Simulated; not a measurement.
# Tb4Ni4Br4, PBE: a self-consistent calculation at fixed positions

Program: an electronic-structure code (development build), plane waves with its own PAW datasets. The cell is a known structure type with other elements put in, then strained and with its atoms displaced. It was generated, and needn't be a real material.

## Input

Lengths are in Å, energies in eV and positions fractional. Keys for the starting density, mixing and convergence are left out.

```yaml
crystal:
  lattice:
    - [7.466004, 0.080158, 0.044236]
    - [0.04918, 4.677837, 0.06018]
    - [0.047874, 0.106155, 8.305808]
  atoms:
    - { symbol: Tb, position: [0.013896, 0.275987, 0.673819] }
    - { symbol: Tb, position: [0.498867, 0.74078, 0.208452] }
    - { symbol: Tb, position: [0.512593, 0.299478, 0.778119] }
    - { symbol: Tb, position: [0.996306, 0.73415, 0.330818] }
    - { symbol: Ni, position: [0.163043, 0.209439, 0.082588] }
    - { symbol: Ni, position: [0.324219, 0.807689, 0.567405] }
    - { symbol: Ni, position: [0.666457, 0.24753, 0.432736] }
    - { symbol: Ni, position: [0.837836, 0.706201, 0.931456] }
    - { symbol: Br, position: [0.241781, 0.254666, 0.335304] }
    - { symbol: Br, position: [0.231507, 0.684088, 0.829155] }
    - { symbol: Br, position: [0.752594, 0.219068, 0.179564] }
    - { symbol: Br, position: [0.698824, 0.788077, 0.699049] }
kpoints:
  mp_grid: { grid: [3, 4, 2], shift: [0.5, 0.5, 0.0] }
magnetization:
  spin_polarized: false
scf:
  occupations: { method: fermi_dirac }
  lower_state_search: "off"
hamiltonian:
  pseudopotentials: { kind: paw }
  xc: pbe
basis:
  ecutwfc: 420
```

## Result

- Free energy: -74248.5917 eV per cell, -6187.3826 eV per atom (its zero depends on the PAW datasets)
- Energy extrapolated to zero smearing: -74246.8328 eV per cell
- Valence electrons: 176
- k-points at the start of the run: 12
- Spin: not polarised

Electrons near each atom are the smooth valence density's integral over a sphere (radii in Å: Tb 1.40, Ni 1.38, Br 1.40). The spheres may overlap, only waves up to 11 Å⁻¹ are summed, and the values aren't ionic charges.

| Atom | Electrons |
|---|---|
| Tb 1 | 16.84 |
| Tb 2 | 16.82 |
| Tb 3 | 16.93 |
| Tb 4 | 16.85 |
| Ni 5 | 17.40 |
| Ni 6 | 17.39 |
| Ni 7 | 17.51 |
| Ni 8 | 17.41 |
| Br 9 | 6.26 |
| Br 10 | 6.18 |
| Br 11 | 6.25 |
| Br 12 | 6.28 |

Long-wave Fourier components of the smooth valence density, as its integral over the cell times exp(-iG·r), in electrons:

| h k l | d, Å | Re | Im |
|---|---|---|---|
| 0 0 1 | 8.303 | -9.32 | -0.36 |
| 1 0 0 | 7.464 | 0.78 | -0.65 |
| 1 0 1 | 5.582 | 7.79 | 0.68 |
| 1 0 -1 | 5.520 | 9.08 | 4.26 |
| 0 1 0 | 4.676 | -3.92 | -0.77 |
| 0 0 2 | 4.152 | -13.5 | -1.83 |
| 0 1 1 | 4.119 | 5.40 | -3.84 |
| 0 1 -1 | 4.031 | -16.3 | 10.2 |
| 1 1 0 | 4.001 | -1.38 | -8.46 |
| 1 -1 0 | 3.926 | -2.19 | -7.74 |
| 2 0 0 | 3.732 | 8.74 | -8.16 |
| 1 0 2 | 3.646 | -20.5 | 2.17 |
| 1 1 1 | 3.644 | -35.2 | -3.08 |
| 1 0 -2 | 3.611 | 39.6 | -2.66 |

This state isn't known to be the ground state.
